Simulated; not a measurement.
# Cu2Ca3Zn2P4, PBE: a self-consistent calculation at fixed positions

Program: an electronic-structure code (development build), plane waves with its own PAW datasets. The cell is a slab in vacuum. It was generated, and needn't be a real material.

## Input

Lengths are in Å, energies in eV and positions fractional. Keys for the starting density, mixing and convergence are left out.

```yaml
crystal:
  lattice:
    - [15.136691, 0.0, 0.0]
    - [0.542926, -3.954458, 0.0]
    - [0.0, 0.0, 13.210142]
  atoms:
    - { symbol: Cu, position: [0.091047, 0.343308, 0.146964] }
    - { symbol: Cu, position: [0.843004, 0.955955, 0.173342] }
    - { symbol: Ca, position: [0.983759, 0.898276, 0.047611] }
    - { symbol: Zn, position: [0.553685, 0.643575, 0.01109] }
    - { symbol: Zn, position: [0.434335, 0.246225, 0.067256] }
    - { symbol: P, position: [0.866165, 0.489388, 0.080016] }
    - { symbol: P, position: [0.079114, 0.87565, 0.252682] }
    - { symbol: Ca, position: [0.25799, 0.78316, 0.107474] }
    - { symbol: Ca, position: [0.685801, 0.555229, 0.207793] }
    - { symbol: P, position: [0.346203, 0.197108, 0.213831] }
    - { symbol: P, position: [0.584651, 0.173212, 0.101594] }
kpoints:
  mp_grid: { grid: [2, 5, 1], shift: [0.0, 0.5, 0.0] }
magnetization:
  spin_polarized: false
scf:
  occupations: { method: fermi_dirac }
  lower_state_search: "off"
hamiltonian:
  pseudopotentials: { kind: paw }
  xc: pbe
basis:
  ecutwfc: 420
```

## Result

- Free energy: -28358.5636 eV per cell, -2578.0512 eV per atom (its zero depends on the PAW datasets)
- Energy extrapolated to zero smearing: -28358.3619 eV per cell
- Valence electrons: 112
- k-points at the start of the run: 6
- Spin: not polarised

Electrons near each atom are the smooth valence density's integral over a sphere (radii in Å: Cu 1.40, Ca 1.40, Zn 1.40, P 1.39). The spheres may overlap, only waves up to 11 Å⁻¹ are summed, and the values aren't ionic charges.

| Atom | Electrons |
|---|---|
| Cu 1 | 18.38 |
| Cu 2 | 18.44 |
| Ca 3 | 8.58 |
| Zn 4 | 11.21 |
| Zn 5 | 11.28 |
| P 6 | 4.49 |
| P 7 | 4.12 |
| Ca 8 | 8.45 |
| Ca 9 | 8.40 |
| P 10 | 4.22 |
| P 11 | 4.61 |

Long-wave Fourier components of the smooth valence density, as its integral over the cell times exp(-iG·r), in electrons:

| h k l | d, Å | Re | Im |
|---|---|---|---|
| 1 0 0 | 14.996 | 10.1 | 4.58 |
| 0 0 1 | 13.210 | 70.4 | -69.9 |
| 1 0 1 | 9.913 | 3.53 | -15.0 |
| 1 0 -1 | 9.913 | -3.83 | 17.0 |
| 2 0 0 | 7.498 | 13.0 | -0.94 |
| 0 0 2 | 6.605 | 0.17 | -68.5 |
| 2 0 1 | 6.521 | 16.9 | 3.87 |
| 2 0 -1 | 6.521 | 17.2 | -2.45 |
| 1 0 2 | 6.045 | -18.1 | -19.5 |
| 1 0 -2 | 6.045 | -17.3 | 8.51 |
| 3 0 0 | 4.999 | -11.7 | -6.46 |
| 2 0 2 | 4.956 | 25.9 | -1.47 |
| 2 0 -2 | 4.956 | 20.0 | 3.54 |
| 3 0 1 | 4.675 | -21.8 | 9.17 |

This state isn't known to be the ground state.
